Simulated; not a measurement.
# SeBi2S2, PBE: a self-consistent calculation at fixed positions

Program: an electronic-structure code (development build), plane waves with its own PAW datasets. The cell is a known structure type with other elements put in, then strained and with its atoms displaced. It was generated, and needn't be a real material.

## Input

Lengths are in Å, energies in eV and positions fractional. Keys for the starting density, mixing and convergence are left out.

```yaml
crystal:
  lattice:
    - [0.004704, 4.157614, -0.006642]
    - [4.162241, 0.004704, -0.010577]
    - [2.100072, 2.091583, -6.485829]
  atoms:
    - { symbol: Se, position: [0.993972, 0.983275, 0.996552] }
    - { symbol: Bi, position: [0.366984, 0.371287, 0.297922] }
    - { symbol: Bi, position: [0.631855, 0.664834, 0.715986] }
    - { symbol: S, position: [0.485007, 0.995845, 0.019091] }
    - { symbol: S, position: [0.012009, 0.514706, 0.993718] }
kpoints:
  mp_grid: { grid: [5, 5, 3], shift: [0.5, 0.5, 0.5] }
magnetization:
  spin_polarized: false
scf:
  occupations: { method: fermi_dirac, width: 0.0428 }
  lower_state_search: "off"
hamiltonian:
  pseudopotentials: { kind: paw }
  xc: pbe
basis:
  ecutwfc: 420
```

## Result

- Free energy: -32059.5510 eV per cell, -6411.9102 eV per atom (its zero depends on the PAW datasets)
- Energy extrapolated to zero smearing: -32059.5397 eV per cell
- Valence electrons: 58
- k-points at the start of the run: 38
- Spin: not polarised

Electrons near each atom are the smooth valence density's integral over a sphere (radii in Å: Se 1.40, Bi 1.40, S 1.32). The spheres may overlap, only waves up to 11 Å⁻¹ are summed, and the values aren't ionic charges.

| Atom | Electrons |
|---|---|
| Se 1 | 16.37 |
| Bi 2 | 12.74 |
| Bi 3 | 12.74 |
| S 4 | 6.01 |
| S 5 | 6.07 |

Long-wave Fourier components of the smooth valence density, as its integral over the cell times exp(-iG·r), in electrons:

| h k l | d, Å | Re | Im |
|---|---|---|---|
| 0 0 1 | 6.477 | 17.9 | 0.20 |
| 0 1 1 | 3.969 | 0.23 | 3.39 |
| 1 0 1 | 3.962 | 1.64 | 1.13 |
| 0 1 0 | 3.957 | 0.48 | 3.08 |
| 1 0 0 | 3.955 | -0.94 | -0.18 |
| 0 0 2 | 3.239 | 2.38 | 1.32 |
| 0 1 2 | 3.004 | 24.8 | -1.77 |
| 1 0 2 | 3.000 | 25.6 | 0.03 |
| 1 0 -1 | 2.990 | 24.6 | -0.03 |
| 0 1 -1 | 2.989 | 25.1 | 0.63 |
| 1 1 1 | 2.945 | 20.7 | -0.26 |
| 1 -1 0 | 2.938 | 20.8 | 0.86 |
| 1 1 2 | 2.687 | 1.31 | 3.20 |
| 1 -1 -1 | 2.677 | 3.59 | -1.61 |

This state isn't known to be the ground state.
